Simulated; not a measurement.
# Nb2MnBa3O9, LDA: a self-consistent calculation at fixed positions

Program: an electronic-structure code (development build), plane waves with its own PAW datasets. The cell is disordered. It was generated, and needn't be a real material.

## Input

Lengths are in Å, energies in eV and positions fractional. Keys for the starting density, mixing and convergence are left out.

```yaml
crystal:
  lattice:
    - [6.227001, 0.457455, 0.165703]
    - [-0.660648, 7.104696, 0.888322]
    - [1.570795, -0.645132, 5.293541]
  atoms:
    - { symbol: Nb, position: [0.59294, 0.04141, 0.212336] }
    - { symbol: Nb, position: [0.951657, 0.564568, 0.81088] }
    - { symbol: Mn, position: [0.458169, 0.83581, 0.865656] }
    - { symbol: Ba, position: [0.772819, 0.67534, 0.383859] }
    - { symbol: Ba, position: [0.605533, 0.254583, 0.714492] }
    - { symbol: Ba, position: [0.058837, 0.257115, 0.146918] }
    - { symbol: O, position: [0.920896, 0.060964, 0.811322] }
    - { symbol: O, position: [0.445765, 0.669838, 0.184797] }
    - { symbol: O, position: [0.462634, 0.432617, 0.165918] }
    - { symbol: O, position: [0.401681, 0.475914, 0.483807] }
    - { symbol: O, position: [0.243345, 0.113264, 0.452789] }
    - { symbol: O, position: [0.043067, 0.276503, 0.622388] }
    - { symbol: O, position: [0.875136, 0.859009, 0.967352] }
    - { symbol: O, position: [0.13778, 0.942925, 0.897512] }
    - { symbol: O, position: [0.306406, 0.512099, 0.806584] }
kpoints:
  mp_grid: { grid: [3, 3, 4], shift: [0.5, 0.0, 0.5] }
magnetization:
  spin_polarized: false
scf:
  occupations: { method: fermi_dirac }
  lower_state_search: "off"
hamiltonian:
  pseudopotentials: { kind: paw }
  xc: lda
basis:
  ecutwfc: 420
```

## Result

- Free energy: -35038.6873 eV per cell, -2335.9125 eV per atom (its zero depends on the PAW datasets)
- Energy extrapolated to zero smearing: -35038.4544 eV per cell
- Valence electrons: 125
- k-points at the start of the run: 18
- Spin: not polarised

Electrons near each atom are the smooth valence density's integral over a sphere (radii in Å: Nb 1.40, Mn 1.40, Ba 1.40, O 0.95). The spheres may overlap, only waves up to 11 Å⁻¹ are summed, and the values aren't ionic charges.

| Atom | Electrons |
|---|---|
| Nb 1 | 11.18 |
| Nb 2 | 11.17 |
| Mn 3 | 14.19 |
| Ba 4 | 7.54 |
| Ba 5 | 7.54 |
| Ba 6 | 7.49 |
| O 7 | 5.44 |
| O 8 | 5.40 |
| O 9 | 5.41 |
| O 10 | 5.44 |
| O 11 | 5.43 |
| O 12 | 5.47 |
| O 13 | 5.57 |
| O 14 | 5.47 |
| O 15 | 5.49 |

Long-wave Fourier components of the smooth valence density, as its integral over the cell times exp(-iG·r), in electrons:

| h k l | d, Å | Re | Im |
|---|---|---|---|
| 0 1 0 | 7.188 | 1.82 | 1.69 |
| 1 0 0 | 5.961 | -8.87 | -1.83 |
| 0 0 1 | 5.305 | 16.3 | 12.5 |
| 1 0 1 | 4.724 | 4.46 | 16.5 |
| 1 -1 0 | 4.610 | 4.62 | 14.6 |
| 1 1 0 | 4.567 | -5.70 | -4.49 |
| 0 1 -1 | 4.308 | 15.1 | 16.7 |
| 0 1 1 | 4.230 | 5.74 | 13.4 |
| 1 -1 1 | 3.993 | -7.27 | -3.31 |
| 1 1 1 | 3.904 | 7.64 | 4.89 |
| 0 2 0 | 3.594 | 7.57 | -1.08 |
| 1 0 -1 | 3.481 | -3.70 | -12.6 |
| 1 1 -1 | 3.141 | 0.84 | -2.39 |
| 1 -1 -1 | 3.124 | -7.57 | 15.6 |

This state isn't known to be the ground state.
